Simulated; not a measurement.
# C4N8Hg4, a composed functional: a self-consistent calculation at fixed positions

Program: an electronic-structure code (development build), plane waves with its own PAW datasets. The cell is disordered. It was generated, and needn't be a real material.

## Input

Lengths are in Å, energies in eV and positions fractional. Keys for the starting density, mixing and convergence are left out.

```yaml
crystal:
  lattice:
    - [7.480426, 0.422536, -1.160313]
    - [-1.57515, 5.633741, 0.047024]
    - [0.826353, 0.371235, 6.153427]
  atoms:
    - { symbol: C, position: [0.965734, 0.587219, 0.966823] }
    - { symbol: C, position: [0.802462, 0.854187, 0.220694] }
    - { symbol: C, position: [0.828708, 0.148732, 0.952656] }
    - { symbol: C, position: [0.986364, 0.36049, 0.665929] }
    - { symbol: "N", position: [0.565297, 0.538189, 0.13144] }
    - { symbol: "N", position: [0.49628, 0.33897, 0.765621] }
    - { symbol: "N", position: [0.97508, 0.611923, 0.376812] }
    - { symbol: "N", position: [0.220267, 0.483251, 0.263688] }
    - { symbol: "N", position: [0.457136, 0.772242, 0.362618] }
    - { symbol: "N", position: [0.245314, 0.253429, 0.558927] }
    - { symbol: "N", position: [0.525211, 0.079313, 0.030228] }
    - { symbol: "N", position: [0.072956, 0.969184, 0.765939] }
    - { symbol: Hg, position: [0.324017, 0.697217, 0.83157] }
    - { symbol: Hg, position: [0.730145, 0.747166, 0.654568] }
    - { symbol: Hg, position: [0.181109, 0.007893, 0.188104] }
    - { symbol: Hg, position: [0.67465, 0.225748, 0.417759] }
kpoints:
  mp_grid: { grid: [3, 3, 3], shift: [0.0, 0.5, 0.5] }
magnetization:
  spin_polarized: false
scf:
  occupations: { method: fermi_dirac }
  lower_state_search: "off"
hamiltonian:
  pseudopotentials: { kind: paw }
  xc: { exchange: { rpw86: 0.44, rpbe: 0.56 }, correlation: pbe }
basis:
  ecutwfc: 420
```

## Result

- Free energy: -59482.7443 eV per cell, -3717.6715 eV per atom (its zero depends on the PAW datasets)
- Energy extrapolated to zero smearing: -59482.5611 eV per cell
- Valence electrons: 136
- k-points at the start of the run: 14
- Spin: not polarised

Electrons near each atom are the smooth valence density's integral over a sphere (radii in Å: C 1.06, N 1.02, Hg 1.40). The spheres may overlap, only waves up to 11 Å⁻¹ are summed, and the values aren't ionic charges.

| Atom | Electrons |
|---|---|
| C 1 | 2.93 |
| C 2 | 2.95 |
| C 3 | 2.93 |
| C 4 | 2.94 |
| N 5 | 4.11 |
| N 6 | 4.16 |
| N 7 | 4.19 |
| N 8 | 4.11 |
| N 9 | 4.15 |
| N 10 | 4.13 |
| N 11 | 4.17 |
| N 12 | 4.17 |
| Hg 13 | 18.29 |
| Hg 14 | 18.33 |
| Hg 15 | 18.29 |
| Hg 16 | 18.31 |

Long-wave Fourier components of the smooth valence density, as the integral over the cell of the density times exp(-iG·r), in electrons:

| h k l | d, Å | Re | Im |
|---|---|---|---|
| 1 0 0 | 7.407 | -9.44 | -0.25 |
| 0 0 1 | 6.217 | -6.77 | 1.57 |
| 0 1 0 | 5.713 | 7.28 | 13.2 |
| 1 -1 0 | 5.077 | -0.64 | -5.59 |
| 1 0 -1 | 4.788 | 7.42 | -19.4 |
| 1 0 1 | 4.736 | -2.79 | -29.9 |
| 0 1 1 | 4.264 | -15.2 | -3.72 |
| 0 1 -1 | 4.152 | 25.4 | 23.5 |
| 1 1 0 | 4.120 | 13.0 | -3.79 |
| 1 -1 -1 | 3.994 | 15.8 | -6.41 |
| 1 -1 1 | 3.873 | -18.3 | 6.63 |
| 2 0 0 | 3.703 | -27.1 | -14.6 |
| 2 -1 0 | 3.462 | 9.88 | -6.99 |
| 1 1 1 | 3.455 | 9.58 | -11.6 |

This state isn't known to be the ground state.
